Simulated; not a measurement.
# Mg2Tm2, r2SCAN +U: a self-consistent calculation at fixed positions

Program: an electronic-structure code (development build), plane waves with its own PAW datasets. The cell matches entry 1538871 of the Crystallography Open Database, at 1.003 times its volume per atom.

## Input

Lengths are in Å, energies in eV and positions fractional. Keys for the starting density, mixing and convergence are left out.

```yaml
crystal:
  lattice:
    - [3.75249563, 3.75249563, 0.0]
    - [3.75249563, -3.75249563, 0.0]
    - [0.0, 0.0, 3.75249563]
  atoms:
    - { symbol: Mg, position: [0.0, 0.0, 0.0] }
    - { symbol: Mg, position: [0.5, 0.5, 0.0] }
    - { symbol: Tm, position: [0.0, 0.5, 0.5] }
    - { symbol: Tm, position: [0.5, 0.0, 0.5] }
kpoints:
  mp_grid: { grid: [4, 4, 5], shift: [0.0, 0.0, 0.5] }
magnetization:
  spin_polarized: true
scf:
  occupations: { method: gaussian, width: 0.1931 }
hamiltonian:
  pseudopotentials: { kind: paw }
  xc: r2scan
  hubbard:
    projectors: all-electron-ortho-atomic
    sites: [{ species: Tm, l: f, u_eff: 3.34 }]
basis:
  ecutwfc: 500
```

## Result

- Free energy: -29698.0132 eV per cell, -7424.5033 eV per atom (its zero depends on the PAW datasets)
- Energy extrapolated to zero smearing: -29697.9385 eV per cell
- Valence electrons: 66
- k-points at the start of the run: 42 (the crystal's symmetry wasn't imposed)
- Spin: collinear
- Total spin moment of the cell: about 3.9 μB

Electrons near each atom are the smooth valence density's integral over a sphere (radii in Å: Mg 1.40, Tm 1.40). The spheres may overlap, only waves up to 11 Å⁻¹ are summed, and the values aren't ionic charges. The spin moments are the program's own, from other spheres that don't overlap.

| Atom | Electrons | Spin moment, μB |
|---|---|---|
| Mg 1 | 8.98 | 0.04 |
| Mg 2 | 8.98 | 0.04 |
| Tm 3 | 20.73 | 1.78 |
| Tm 4 | 20.73 | 1.78 |

Long-wave Fourier components of the smooth valence density, as its integral over the cell times exp(-iG·r), in electrons:

| h k l | d, Å | Re | Im |
|---|---|---|---|
| 1 1 0 | 3.752 | -19.3 | 0.00 |
| 0 0 1 | 3.752 | -19.3 | 0.00 |
| 1 -1 0 | 3.752 | -19.3 | 0.00 |
| 1 1 1 | 2.653 | 42.3 | 0.00 |
| 1 1 -1 | 2.653 | 42.3 | 0.00 |
| 2 0 0 | 2.653 | 42.3 | 0.00 |
| 0 2 0 | 2.653 | 42.3 | 0.00 |
| 1 -1 1 | 2.653 | 42.3 | 0.00 |
| 1 -1 -1 | 2.653 | 42.3 | 0.00 |
| 0 2 1 | 2.167 | -13.1 | 0.00 |
| 0 2 -1 | 2.167 | -13.1 | 0.00 |
| 2 0 1 | 2.167 | -13.1 | 0.00 |
| 2 0 -1 | 2.167 | -13.1 | 0.00 |
| 2 2 0 | 1.876 | 32.9 | 0.00 |

This state isn't known to be the ground state. An open f shell has many self-consistent states, and a run often ends in a higher one.
